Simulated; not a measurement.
# Eu3As, r2SCAN: a self-consistent calculation at fixed positions

Program: an electronic-structure code (development build), plane waves with its own PAW datasets. The cell is a crystal's, with a point defect. It was generated, and needn't be a real material.

## Input

Lengths are in Å, energies in eV and positions fractional. Keys for the starting density, mixing and convergence are left out.

```yaml
crystal:
  lattice:
    - [3.515112, -0.001815, -0.070348]
    - [-1.759128, 3.140935, 0.054646]
    - [-0.226716, 0.072461, 11.841942]
  atoms:
    - { symbol: Eu, position: [0.046451, 0.009342, 0.987334] }
    - { symbol: As, position: [0.027081, 0.037358, 0.507441] }
    - { symbol: Eu, position: [0.328202, 0.635331, 0.260457] }
    - { symbol: Eu, position: [0.653632, 0.367208, 0.758611] }
kpoints:
  mp_grid: { grid: [6, 6, 2], shift: [0.5, 0.5, 0.5] }
magnetization:
  spin_polarized: false
scf:
  occupations: { method: fermi_dirac }
  lower_state_search: standard
hamiltonian:
  pseudopotentials: { kind: paw }
  xc: r2scan
basis:
  ecutwfc: 500
```

## Result

- Free energy: -31182.4508 eV per cell, -7795.6127 eV per atom (its zero depends on the PAW datasets)
- Energy extrapolated to zero smearing: -31182.2655 eV per cell
- Valence electrons: 66
- k-points at the start of the run: 36
- Spin: not polarised

Electrons near each atom are the smooth valence density's integral over a sphere (radii in Å: Eu 1.40, As 1.40). The spheres may overlap, only waves up to 11 Å⁻¹ are summed, and the values aren't ionic charges.

| Atom | Electrons |
|---|---|
| Eu 1 | 14.80 |
| As 2 | 13.63 |
| Eu 3 | 14.71 |
| Eu 4 | 14.75 |

Long-wave Fourier components of the smooth valence density, as its integral over the cell times exp(-iG·r), in electrons:

| h k l | d, Å | Re | Im |
|---|---|---|---|
| 0 0 1 | 11.834 | 1.45 | 2.00 |
| 0 0 2 | 5.917 | -0.82 | 4.46 |
| 0 0 3 | 3.945 | 0.01 | 4.40 |
| 0 1 0 | 3.140 | 6.78 | -2.89 |
| 1 -1 0 | 3.067 | 14.1 | -1.95 |
| 1 0 0 | 3.065 | 9.24 | -5.10 |
| 0 1 1 | 3.044 | 14.5 | 2.03 |
| 0 1 -1 | 3.026 | -14.6 | -0.20 |
| 1 -1 -1 | 2.998 | -19.0 | -6.32 |
| 1 0 -1 | 2.988 | 15.1 | -0.31 |
| 0 0 4 | 2.959 | 37.0 | -3.39 |
| 1 0 1 | 2.947 | -16.4 | 0.23 |
| 1 -1 1 | 2.940 | 17.4 | -1.53 |
| 0 1 2 | 2.788 | 29.4 | -3.69 |

This state isn't known to be the ground state.
